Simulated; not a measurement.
# TbSi2Pd2, r2SCAN: a self-consistent calculation at fixed positions

Program: an electronic-structure code (development build), plane waves with its own PAW datasets. The cell is strained, with displaced atoms. It was generated, and needn't be a real material.

## Input

Lengths are in Å, energies in eV and positions fractional. Keys for the starting density, mixing and convergence are left out.

```yaml
crystal:
  lattice:
    - [0.120514, 4.019391, 0.164928]
    - [4.22144, 0.120514, 0.073636]
    - [2.083038, 1.872989, -4.844532]
  atoms:
    - { symbol: Tb, position: [0.049389, 0.028866, 0.950669] }
    - { symbol: Si, position: [0.389248, 0.389492, 0.220013] }
    - { symbol: Si, position: [0.63871, 0.579591, 0.758333] }
    - { symbol: Pd, position: [0.755252, 0.203075, 0.535832] }
    - { symbol: Pd, position: [0.301466, 0.703656, 0.485794] }
kpoints:
  mp_grid: { grid: [5, 5, 4], shift: [0.5, 0.5, 0.5] }
magnetization:
  spin_polarized: false
scf:
  occupations: { method: fermi_dirac }
  lower_state_search: standard
hamiltonian:
  pseudopotentials: { kind: paw }
  xc: r2scan
basis:
  ecutwfc: 500
```

## Result

- Free energy: -25204.7106 eV per cell, -5040.9421 eV per atom (its zero depends on the PAW datasets)
- Energy extrapolated to zero smearing: -25204.6391 eV per cell
- Valence electrons: 63
- k-points at the start of the run: 50
- Spin: not polarised

Electrons near each atom are the smooth valence density's integral over a sphere (radii in Å: Tb 1.40, Si 1.40, Pd 1.40). The spheres may overlap, only waves up to 11 Å⁻¹ are summed, and the values aren't ionic charges.

| Atom | Electrons |
|---|---|
| Tb 1 | 16.85 |
| Si 2 | 3.70 |
| Si 3 | 4.02 |
| Pd 4 | 17.67 |
| Pd 5 | 17.69 |

Long-wave Fourier components of the smooth valence density, as the integral over the cell of the density times exp(-iG·r), in electrons:

| h k l | d, Å | Re | Im |
|---|---|---|---|
| 0 0 1 | 4.950 | -14.7 | 6.80 |
| 0 1 0 | 3.922 | 10.4 | -2.81 |
| 0 1 1 | 3.834 | 15.2 | 2.28 |
| 1 0 0 | 3.819 | 6.39 | -3.22 |
| 1 0 1 | 3.615 | 10.2 | 0.12 |
| 1 1 1 | 2.989 | -9.78 | -3.01 |
| 1 -1 0 | 2.825 | -6.97 | 8.29 |
| 1 1 0 | 2.656 | 30.1 | -2.57 |
| 1 0 -1 | 2.652 | 15.6 | -6.88 |
| 0 1 -1 | 2.639 | 6.63 | -6.08 |
| 0 1 2 | 2.559 | 3.70 | 3.50 |
| 1 -1 -1 | 2.491 | 26.0 | -11.5 |
| 0 0 2 | 2.475 | 25.3 | 3.03 |
| 1 1 2 | 2.471 | 28.9 | 0.85 |

This state isn't known to be the ground state. Spin polarisation was switched off, and a magnetic state may lie much lower.
